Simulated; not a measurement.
# Cs2Cl6Ru, revPBE: a self-consistent calculation at fixed positions

Program: an electronic-structure code (development build), plane waves with its own PAW datasets. The cell is a known structure type with other elements put in, at an estimated volume. It was generated, and needn't be a real material.

## Input

Lengths are in Å, energies in eV and positions fractional. Keys for the starting density, mixing and convergence are left out.

```yaml
crystal:
  lattice:
    - [0.0, 5.096627, 5.096627]
    - [5.096627, 0.0, 5.096627]
    - [5.096627, 5.096627, 0.0]
  atoms:
    - { symbol: Cs, position: [0.25, 0.25, 0.25] }
    - { symbol: Cs, position: [0.75, 0.75, 0.75] }
    - { symbol: Cl, position: [0.7698, 0.2302, 0.2302] }
    - { symbol: Cl, position: [0.2302, 0.7698, 0.2302] }
    - { symbol: Cl, position: [0.2302, 0.7698, 0.7698] }
    - { symbol: Cl, position: [0.7698, 0.2302, 0.7698] }
    - { symbol: Cl, position: [0.2302, 0.2302, 0.7698] }
    - { symbol: Cl, position: [0.7698, 0.7698, 0.2302] }
    - { symbol: Ru, position: [0.0, 0.0, 0.0] }
kpoints:
  mp_grid: { grid: [3, 3, 3], shift: [0.0, 0.0, 0.0] }
magnetization:
  spin_polarized: false
scf:
  occupations: { method: methfessel_paxton, width: 0.0189 }
  lower_state_search: "off"
hamiltonian:
  pseudopotentials: { kind: paw }
  xc: revpbe
basis:
  ecutwfc: 420
```

## Result

- Free energy: -23743.0593 eV per cell, -2638.1177 eV per atom (its zero depends on the PAW datasets)
- Energy extrapolated to zero smearing: -23743.0590 eV per cell
- Valence electrons: 76
- k-points at the start of the run: 4
- Spin: not polarised

Electrons near each atom are the smooth valence density's integral over a sphere (radii in Å: Cs 1.40, Cl 1.28, Ru 1.40). The spheres may overlap, only waves up to 11 Å⁻¹ are summed, and the values aren't ionic charges.

| Atom | Electrons |
|---|---|
| Cs 1 | 6.71 |
| Cs 2 | 6.71 |
| Cl 3 | 6.23 |
| Cl 4 | 6.23 |
| Cl 5 | 6.23 |
| Cl 6 | 6.23 |
| Cl 7 | 6.23 |
| Cl 8 | 6.23 |
| Ru 9 | 15.14 |

Long-wave Fourier components of the smooth valence density, as its integral over the cell times exp(-iG·r), in electrons:

| h k l | d, Å | Re | Im |
|---|---|---|---|
| 0 0 1 | 5.885 | 18.1 | 0.00 |
| 0 1 0 | 5.885 | 18.1 | 0.00 |
| 1 0 0 | 5.885 | 18.1 | 0.00 |
| 1 1 1 | 5.885 | 18.1 | 0.00 |
| 0 1 1 | 5.097 | 12.7 | 0.00 |
| 1 0 1 | 5.097 | 12.7 | 0.00 |
| 1 1 0 | 5.097 | 12.7 | 0.00 |
| 0 1 -1 | 3.604 | 10.9 | 0.00 |
| 1 0 -1 | 3.604 | 10.9 | 0.00 |
| 1 1 2 | 3.604 | 10.9 | 0.00 |
| 1 2 1 | 3.604 | 10.9 | 0.00 |
| 1 -1 0 | 3.604 | 10.9 | 0.00 |
| 2 1 1 | 3.604 | 10.9 | 0.00 |
| 0 1 2 | 3.073 | 8.83 | 0.00 |

This state isn't known to be the ground state.
